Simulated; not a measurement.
# N2Mg4F2, r2SCAN: a self-consistent calculation at fixed positions

Program: an electronic-structure code (development build), plane waves with its own PAW datasets. The cell matches entry 1528308 of the Crystallography Open Database, at 1.016 times its volume per atom.

## Input

Lengths are in Å, energies in eV and positions fractional. Keys for the starting density, mixing and convergence are left out.

```yaml
crystal:
  lattice:
    - [0.0, 4.207797, 0.0]
    - [4.207797, 0.0, 0.0]
    - [2.103899, 2.103899, -5.047145]
  atoms:
    - { symbol: "N", position: [0.5, 0.5, 0.0] }
    - { symbol: "N", position: [0.25, 0.75, 0.5] }
    - { symbol: Mg, position: [0.1595, 0.1595, 0.681] }
    - { symbol: Mg, position: [0.9095, 0.4095, 0.181] }
    - { symbol: Mg, position: [0.5905, 0.0905, 0.819] }
    - { symbol: Mg, position: [0.8405, 0.8405, 0.319] }
    - { symbol: F, position: [0.0, 0.0, 0.0] }
    - { symbol: F, position: [0.75, 0.25, 0.5] }
kpoints:
  mp_grid: { grid: [5, 5, 4], shift: [0.0, 0.0, 0.0] }
magnetization:
  spin_polarized: false
scf:
  occupations: { method: fermi_dirac, width: 0.0119 }
  lower_state_search: "off"
hamiltonian:
  pseudopotentials: { kind: paw }
  xc: r2scan
basis:
  ecutwfc: 500
```

## Result

- Free energy: -10088.9261 eV per cell, -1261.1158 eV per atom (its zero depends on the PAW datasets)
- Energy extrapolated to zero smearing: -10088.9259 eV per cell
- Valence electrons: 64
- k-points at the start of the run: 33
- Spin: not polarised

Electrons near each atom are the smooth valence density's integral over a sphere (radii in Å: N 1.02, Mg 1.40, F 0.96). The spheres may overlap, only waves up to 11 Å⁻¹ are summed, and the values aren't ionic charges.

| Atom | Electrons |
|---|---|
| N 1 | 4.67 |
| N 2 | 4.67 |
| Mg 3 | 10.48 |
| Mg 4 | 10.48 |
| Mg 5 | 10.48 |
| Mg 6 | 10.48 |
| F 7 | 7.01 |
| F 8 | 7.01 |

Long-wave Fourier components of the smooth valence density, as its integral over the cell times exp(-iG·r), in electrons:

| h k l | d, Å | Re | Im |
|---|---|---|---|
| 0 1 1 | 3.884 | 10.1 | 10.1 |
| 1 0 1 | 3.884 | 10.1 | -10.1 |
| 0 1 0 | 3.884 | 10.1 | -10.1 |
| 1 0 0 | 3.884 | 10.1 | 10.1 |
| 0 1 2 | 2.628 | -11.2 | 11.2 |
| 0 1 -1 | 2.628 | -11.2 | -11.2 |
| 1 0 2 | 2.628 | -11.2 | -11.2 |
| 1 0 -1 | 2.628 | -11.2 | 11.2 |
| 1 -1 1 | 2.563 | 4.88 | 0.00 |
| 1 -1 -1 | 2.563 | 4.88 | 0.00 |
| 1 1 0 | 2.563 | 4.88 | 0.00 |
| 1 1 2 | 2.563 | 4.88 | 0.00 |
| 0 0 2 | 2.524 | -1.30 | 0.00 |
| 0 2 1 | 2.104 | 36.6 | 0.00 |

This state isn't known to be the ground state.
